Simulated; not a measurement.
# Na2Au4, PBE: a self-consistent calculation at fixed positions

Program: an electronic-structure code (development build), plane waves with its own PAW datasets. The cell matches entry 1510443 of the Crystallography Open Database, at 0.978 times its volume per atom.

## Input

Lengths are in Å, energies in eV and positions fractional. Keys for the starting density, mixing and convergence are left out.

```yaml
crystal:
  lattice:
    - [0.0, 3.895594, 3.895594]
    - [3.895594, 0.0, 3.895594]
    - [3.895594, 3.895594, 0.0]
  atoms:
    - { symbol: Na, position: [0.0, 0.0, 0.0] }
    - { symbol: Na, position: [0.25, 0.25, 0.25] }
    - { symbol: Au, position: [0.625, 0.625, 0.625] }
    - { symbol: Au, position: [0.125, 0.625, 0.625] }
    - { symbol: Au, position: [0.625, 0.625, 0.125] }
    - { symbol: Au, position: [0.625, 0.125, 0.625] }
kpoints:
  mp_grid: { grid: [4, 4, 4], shift: [0.0, 0.0, 0.0] }
magnetization:
  spin_polarized: false
scf:
  occupations: { method: fermi_dirac }
  lower_state_search: "off"
hamiltonian:
  pseudopotentials: { kind: paw }
  xc: pbe
basis:
  ecutwfc: 420
```

## Result

- Free energy: -55572.2927 eV per cell, -9262.0488 eV per atom (its zero depends on the PAW datasets)
- Energy extrapolated to zero smearing: -55572.2442 eV per cell
- Valence electrons: 94
- k-points at the start of the run: 8
- Spin: not polarised

Electrons near each atom are the smooth valence density's integral over a sphere (radii in Å: Na 1.40, Au 1.40). The spheres may overlap, only waves up to 11 Å⁻¹ are summed, and the values aren't ionic charges.

| Atom | Electrons |
|---|---|
| Na 1 | 8.30 |
| Na 2 | 8.30 |
| Au 3 | 17.93 |
| Au 4 | 17.93 |
| Au 5 | 17.93 |
| Au 6 | 17.93 |

Long-wave Fourier components of the smooth valence density, as its integral over the cell times exp(-iG·r), in electrons:

| h k l | d, Å | Re | Im |
|---|---|---|---|
| 0 0 1 | 4.498 | -13.8 | 13.8 |
| 0 1 0 | 4.498 | -13.8 | 13.8 |
| 1 0 0 | 4.498 | -13.8 | 13.8 |
| 1 1 1 | 4.498 | -13.8 | -13.8 |
| 0 1 -1 | 2.755 | 12.8 | 0.00 |
| 1 0 -1 | 2.755 | 12.8 | 0.00 |
| 1 1 2 | 2.755 | 12.8 | 0.00 |
| 1 2 1 | 2.755 | 12.8 | 0.00 |
| 1 -1 0 | 2.755 | 12.8 | 0.00 |
| 2 1 1 | 2.755 | 12.8 | 0.00 |
| 1 2 2 | 2.349 | 18.6 | -18.6 |
| 2 1 2 | 2.349 | 18.6 | -18.6 |
| 0 1 2 | 2.349 | 18.6 | 18.6 |
| 0 2 1 | 2.349 | 18.6 | 18.6 |

This state isn't known to be the ground state.
